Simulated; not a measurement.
# LaPb, r2SCAN: a self-consistent calculation at fixed positions

Program: an electronic-structure code (development build), plane waves with its own PAW datasets. The cell is a known structure type with other elements put in, then strained and with its atoms displaced. It was generated, and needn't be a real material.

## Input

Lengths are in Å, energies in eV and positions fractional. Keys for the starting density, mixing and convergence are left out.

```yaml
crystal:
  lattice:
    - [0.032069, 3.283526, 3.209526]
    - [3.349555, -0.042509, 3.284104]
    - [3.271738, 3.280287, 0.035308]
  atoms:
    - { symbol: La, position: [0.952897, 0.05737, 0.026893] }
    - { symbol: Pb, position: [0.545995, 0.52573, 0.488557] }
kpoints:
  mp_grid: { grid: [5, 5, 5], shift: [0.5, 0.5, 0.0] }
magnetization:
  spin_polarized: false
scf:
  occupations: { method: gaussian, width: 0.042 }
  lower_state_search: "off"
hamiltonian:
  pseudopotentials: { kind: paw }
  xc: r2scan
basis:
  ecutwfc: 500
```

## Result

- Free energy: -18186.5592 eV per cell, -9093.2796 eV per atom (its zero depends on the PAW datasets)
- Energy extrapolated to zero smearing: -18186.5584 eV per cell
- Valence electrons: 25
- k-points at the start of the run: 63
- Spin: not polarised

Electrons near each atom are the smooth valence density's integral over a sphere (radii in Å: La 1.40, Pb 1.40). The spheres may overlap, only waves up to 11 Å⁻¹ are summed, and the values aren't ionic charges.

| Atom | Electrons |
|---|---|
| La 1 | 8.19 |
| Pb 2 | 12.24 |

Long-wave Fourier components of the smooth valence density, as its integral over the cell times exp(-iG·r), in electrons:

| h k l | d, Å | Re | Im |
|---|---|---|---|
| 0 1 0 | 3.857 | -4.02 | -0.47 |
| 1 1 1 | 3.792 | -3.27 | 2.16 |
| 1 0 0 | 3.740 | -3.63 | 4.22 |
| 0 0 1 | 3.736 | -3.82 | -1.58 |
| 1 0 1 | 3.303 | 12.6 | -1.22 |
| 0 1 1 | 3.293 | 12.1 | -3.01 |
| 1 1 0 | 3.228 | 11.6 | -3.82 |
| 1 -1 0 | 2.348 | 7.31 | 0.78 |
| 1 2 1 | 2.345 | 6.62 | -4.12 |
| 0 1 -1 | 2.322 | 7.48 | -1.68 |
| 1 1 2 | 2.316 | 7.24 | -2.53 |
| 2 1 1 | 2.295 | 6.36 | -3.11 |
| 1 0 -1 | 2.267 | 6.77 | -0.85 |
| 0 2 1 | 2.011 | -3.17 | -0.11 |

This state isn't known to be the ground state.
